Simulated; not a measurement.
# Mn2As2Co, a composed functional: a self-consistent calculation at fixed positions

Program: an electronic-structure code (development build), plane waves with its own PAW datasets. The cell is a known structure type with other elements put in, at an estimated volume. It was generated, and needn't be a real material.

## Input

Lengths are in Å, energies in eV and positions fractional. Keys for the starting density, mixing and convergence are left out.

```yaml
crystal:
  lattice:
    - [4.040016, 0.0, 0.0]
    - [-2.020008, 3.498759, 0.0]
    - [0.0, 0.0, 6.477431]
  atoms:
    - { symbol: Mn, position: [0.3333, 0.6667, 0.36944] }
    - { symbol: Mn, position: [0.6667, 0.3333, 0.63056] }
    - { symbol: As, position: [0.3333, 0.6667, 0.76793] }
    - { symbol: As, position: [0.6667, 0.3333, 0.23207] }
    - { symbol: Co, position: [0.0, 0.0, 0.0] }
kpoints:
  mp_grid: { grid: [5, 5, 3], shift: [0.0, 0.0, 0.5] }
magnetization:
  spin_polarized: false
scf:
  occupations: { method: fermi_dirac }
  lower_state_search: "off"
hamiltonian:
  pseudopotentials: { kind: paw }
  xc: { exchange: r2scan, correlation: pbesol }
basis:
  ecutwfc: 500
```

## Result

- Free energy: -22687.4451 eV per cell, -4537.4890 eV per atom (its zero depends on the PAW datasets)
- Energy extrapolated to zero smearing: -22687.2891 eV per cell
- Valence electrons: 77
- k-points at the start of the run: 24
- Spin: not polarised

Electrons near each atom are the smooth valence density's integral over a sphere (radii in Å: Mn 1.40, As 1.40, Co 1.39). The spheres may overlap, only waves up to 11 Å⁻¹ are summed, and the values aren't ionic charges.

| Atom | Electrons |
|---|---|
| Mn 1 | 14.34 |
| Mn 2 | 14.34 |
| As 3 | 14.18 |
| As 4 | 14.18 |
| Co 5 | 16.07 |

Long-wave Fourier components of the smooth valence density, as its integral over the cell times exp(-iG·r), in electrons:

| h k l | d, Å | Re | Im |
|---|---|---|---|
| 0 0 1 | 6.477 | 0.12 | 0.00 |
| 1 0 0 | 3.499 | -8.83 | 0.00 |
| 0 1 0 | 3.499 | -8.83 | 0.00 |
| 1 -1 0 | 3.499 | -8.86 | 0.00 |
| 0 0 2 | 3.239 | -8.93 | 0.00 |
| 0 1 1 | 3.078 | 14.5 | 0.00 |
| 0 1 -1 | 3.078 | 23.0 | 0.00 |
| 1 0 1 | 3.078 | 23.0 | 0.00 |
| 1 0 -1 | 3.078 | 14.5 | 0.00 |
| 1 -1 1 | 3.078 | 14.6 | 0.00 |
| 1 -1 -1 | 3.078 | 23.1 | 0.00 |
| 0 1 2 | 2.377 | 1.40 | 0.00 |
| 0 1 -2 | 2.377 | 38.1 | 0.00 |
| 1 0 2 | 2.377 | 38.1 | 0.00 |

This state isn't known to be the ground state.
